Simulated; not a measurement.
# Cl2Ni2H2, a composed functional: a self-consistent calculation at fixed positions

Program: an electronic-structure code (development build), plane waves with its own PAW datasets. The cell is a known structure type with other elements put in, at an estimated volume. It was generated, and needn't be a real material.

## Input

Lengths are in Å, energies in eV and positions fractional. Keys for the starting density, mixing and convergence are left out.

```yaml
crystal:
  lattice:
    - [3.698369, 0.0, 0.0]
    - [0.0, 3.698369, 0.0]
    - [0.0, 0.0, 6.092125]
  atoms:
    - { symbol: Cl, position: [0.25, 0.25, 0.6526] }
    - { symbol: Cl, position: [0.75, 0.75, 0.3474] }
    - { symbol: Ni, position: [0.25, 0.25, 0.2091] }
    - { symbol: Ni, position: [0.75, 0.75, 0.7909] }
    - { symbol: H, position: [0.75, 0.25, 0.0] }
    - { symbol: H, position: [0.25, 0.75, 0.0] }
kpoints:
  mp_grid: { grid: [3, 3, 2], shift: [0, 0, 0] }
magnetization:
  spin_polarized: false
scf:
  occupations: { method: gaussian, width: 0.2483 }
hamiltonian:
  pseudopotentials: { kind: paw }
  xc:
    exchange: pbe
    correlation: pbe
    exx: { coeff: 0.156, omega: 0.255 }
basis:
  ecutwfc: 420
```

## Result

The hybrid ran on the mesh above. Its free energy and density were then corrected to a 5×5×3 mesh, by adding the change that a PBE run showed between the two meshes.

- Free energy: -13864.3539 eV per cell, -2310.7257 eV per atom (its zero depends on the PAW datasets)
- Valence electrons: 52
- k-points at the start of the run: 6
- Spin: not polarised

Electrons near each atom are the smooth valence density's integral over a sphere (radii in Å: Cl 1.28, Ni 1.38, H 0.66). The spheres may overlap, only waves up to 11 Å⁻¹ are summed, and the values aren't ionic charges.

| Atom | Electrons |
|---|---|
| Cl 1 | 6.13 |
| Cl 2 | 6.13 |
| Ni 3 | 16.95 |
| Ni 4 | 16.95 |
| H 5 | 0.48 |
| H 6 | 0.48 |

Long-wave Fourier components of the smooth valence density, as its integral over the cell times exp(-iG·r), in electrons:

| h k l | d, Å | Re | Im |
|---|---|---|---|
| 0 0 1 | 6.092 | 3.41 | 0.00 |
| 0 1 1 | 3.161 | -20.7 | 0.00 |
| 0 1 -1 | 3.161 | 20.7 | 0.00 |
| 1 0 1 | 3.161 | -20.7 | 0.00 |
| 1 0 -1 | 3.161 | 20.7 | 0.00 |
| 0 0 2 | 3.046 | -24.9 | 0.00 |
| 1 1 0 | 2.615 | -29.8 | 0.00 |
| 1 -1 0 | 2.615 | 29.8 | 0.00 |
| 1 1 1 | 2.403 | -2.52 | 0.00 |
| 1 1 -1 | 2.403 | -2.52 | 0.00 |
| 1 -1 1 | 2.403 | 2.52 | 0.00 |
| 1 -1 -1 | 2.403 | 2.52 | 0.00 |
| 0 1 2 | 2.351 | -15.9 | 0.00 |
| 0 1 -2 | 2.351 | 15.9 | 0.00 |

This state isn't known to be the ground state.
